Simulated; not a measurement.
# Ti2S6, revPBE: a self-consistent calculation at fixed positions

Program: an electronic-structure code (development build), plane waves with its own PAW datasets. The cell is strained, with displaced atoms. It was generated, and needn't be a real material.

## Input

Lengths are in Å, energies in eV and positions fractional. Keys for the starting density, mixing and convergence are left out.

```yaml
crystal:
  lattice:
    - [4.943536, 0.027548, 0.001484]
    - [0.018812, 3.397508, 0.036749]
    - [-1.155987, 0.087852, 9.093805]
  atoms:
    - { symbol: Ti, position: [0.342965, 0.241103, 0.140272] }
    - { symbol: Ti, position: [0.717738, 0.702787, 0.84441] }
    - { symbol: S, position: [0.45649, 0.190759, 0.692987] }
    - { symbol: S, position: [0.52138, 0.749898, 0.316715] }
    - { symbol: S, position: [0.771732, 0.207876, 0.039874] }
    - { symbol: S, position: [0.215744, 0.782235, 0.962133] }
    - { symbol: S, position: [0.920652, 0.302504, 0.666769] }
    - { symbol: S, position: [0.120701, 0.779387, 0.344176] }
kpoints:
  mp_grid: { grid: [4, 5, 2], shift: [0.5, 0.0, 0.0] }
magnetization:
  spin_polarized: false
scf:
  occupations: { method: fermi_dirac }
  lower_state_search: "off"
hamiltonian:
  pseudopotentials: { kind: paw }
  xc: revpbe
basis:
  ecutwfc: 420
```

## Result

- Free energy: -10439.0141 eV per cell, -1304.8768 eV per atom (its zero depends on the PAW datasets)
- Energy extrapolated to zero smearing: -10438.9858 eV per cell
- Valence electrons: 60
- k-points at the start of the run: 20
- Spin: not polarised

Electrons near each atom are the smooth valence density's integral over a sphere (radii in Å: Ti 1.40, S 1.32). The spheres may overlap, only waves up to 11 Å⁻¹ are summed, and the values aren't ionic charges.

| Atom | Electrons |
|---|---|
| Ti 1 | 11.07 |
| Ti 2 | 11.01 |
| S 3 | 5.27 |
| S 4 | 5.54 |
| S 5 | 5.44 |
| S 6 | 5.44 |
| S 7 | 5.18 |
| S 8 | 5.34 |

Long-wave Fourier components of the smooth valence density, as its integral over the cell times exp(-iG·r), in electrons:

| h k l | d, Å | Re | Im |
|---|---|---|---|
| 0 0 1 | 9.093 | 14.1 | 0.89 |
| 1 0 0 | 4.904 | -7.21 | -0.03 |
| 1 0 -1 | 4.563 | 10.8 | -2.17 |
| 0 0 2 | 4.546 | -7.32 | 0.01 |
| 1 0 1 | 4.106 | -16.6 | 3.83 |
| 1 0 -2 | 3.566 | 13.2 | -3.67 |
| 0 1 0 | 3.397 | 0.28 | 0.04 |
| 0 1 1 | 3.204 | -3.40 | -3.69 |
| 0 1 -1 | 3.160 | 3.72 | 1.33 |
| 1 0 2 | 3.142 | -4.04 | 1.01 |
| 0 0 3 | 3.031 | 0.21 | -3.02 |
| 1 1 0 | 2.810 | -6.68 | -0.90 |
| 1 -1 0 | 2.775 | 5.09 | -5.16 |
| 0 1 2 | 2.749 | -19.9 | -2.68 |

This state isn't known to be the ground state.
